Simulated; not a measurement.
# Cl8Li4Fe2, LDA: a self-consistent calculation at fixed positions

Program: an electronic-structure code (development build), plane waves with its own PAW datasets. The cell is a known structure type with other elements put in, at an estimated volume. It was generated, and needn't be a real material.

## Input

Lengths are in Å, energies in eV and positions fractional. Keys for the starting density, mixing and convergence are left out.

```yaml
crystal:
  lattice:
    - [0.0, 5.17293838, 5.17293838]
    - [5.17293838, 0.0, 5.17293838]
    - [5.17293838, 5.17293838, 0.0]
  atoms:
    - { symbol: Cl, position: [0.25286, 0.25286, 0.25286] }
    - { symbol: Cl, position: [0.25858, 0.74714, 0.74714] }
    - { symbol: Cl, position: [0.25286, 0.25286, 0.74142] }
    - { symbol: Cl, position: [0.74714, 0.25858, 0.74714] }
    - { symbol: Cl, position: [0.74142, 0.25286, 0.25286] }
    - { symbol: Cl, position: [0.74714, 0.74714, 0.74714] }
    - { symbol: Cl, position: [0.25286, 0.74142, 0.25286] }
    - { symbol: Cl, position: [0.74714, 0.74714, 0.25858] }
    - { symbol: Li, position: [0.5, 0.5, 0.5] }
    - { symbol: Li, position: [0.0, 0.5, 0.5] }
    - { symbol: Li, position: [0.5, 0.5, 0.0] }
    - { symbol: Li, position: [0.5, 0.0, 0.5] }
    - { symbol: Fe, position: [0.125, 0.125, 0.125] }
    - { symbol: Fe, position: [0.875, 0.875, 0.875] }
kpoints:
  mp_grid: { grid: [3, 3, 3], shift: [0.0, 0.0, 0.0] }
magnetization:
  spin_polarized: false
scf:
  occupations: { method: gaussian, width: 0.0102 }
  lower_state_search: "off"
hamiltonian:
  pseudopotentials: { kind: paw }
  xc: lda
basis:
  ecutwfc: 420
```

## Result

- Free energy: -18012.5069 eV per cell, -1286.6076 eV per atom (its zero depends on the PAW datasets)
- Energy extrapolated to zero smearing: -18012.5057 eV per cell
- Valence electrons: 100
- k-points at the start of the run: 4
- Spin: not polarised

Electrons near each atom are the smooth valence density's integral over a sphere (radii in Å: Cl 1.28, Li 1.40, Fe 1.40). The spheres may overlap, only waves up to 11 Å⁻¹ are summed, and the values aren't ionic charges.

| Atom | Electrons |
|---|---|
| Cl 1 | 6.21 |
| Cl 2 | 6.21 |
| Cl 3 | 6.21 |
| Cl 4 | 6.21 |
| Cl 5 | 6.21 |
| Cl 6 | 6.21 |
| Cl 7 | 6.21 |
| Cl 8 | 6.21 |
| Li 9 | 2.69 |
| Li 10 | 2.69 |
| Li 11 | 2.69 |
| Li 12 | 2.69 |
| Fe 13 | 15.53 |
| Fe 14 | 15.53 |

Long-wave Fourier components of the smooth valence density, as its integral over the cell times exp(-iG·r), in electrons:

| h k l | d, Å | Re | Im |
|---|---|---|---|
| 0 0 1 | 5.973 | 14.2 | 0.00 |
| 0 1 0 | 5.973 | 14.2 | 0.00 |
| 1 0 0 | 5.973 | 14.2 | 0.00 |
| 1 1 1 | 5.973 | -14.2 | 0.00 |
| 0 1 -1 | 3.658 | 24.9 | 0.00 |
| 1 0 -1 | 3.658 | 24.9 | 0.00 |
| 1 1 2 | 3.658 | -24.9 | 0.00 |
| 1 2 1 | 3.658 | -24.9 | 0.00 |
| 1 -1 0 | 3.658 | 24.9 | 0.00 |
| 2 1 1 | 3.658 | -24.9 | 0.00 |
| 0 1 2 | 3.119 | -19.9 | 0.00 |
| 0 2 1 | 3.119 | -19.9 | 0.00 |
| 1 0 2 | 3.119 | -19.9 | 0.00 |
| 1 1 -1 | 3.119 | 19.9 | 0.00 |

This state isn't known to be the ground state.
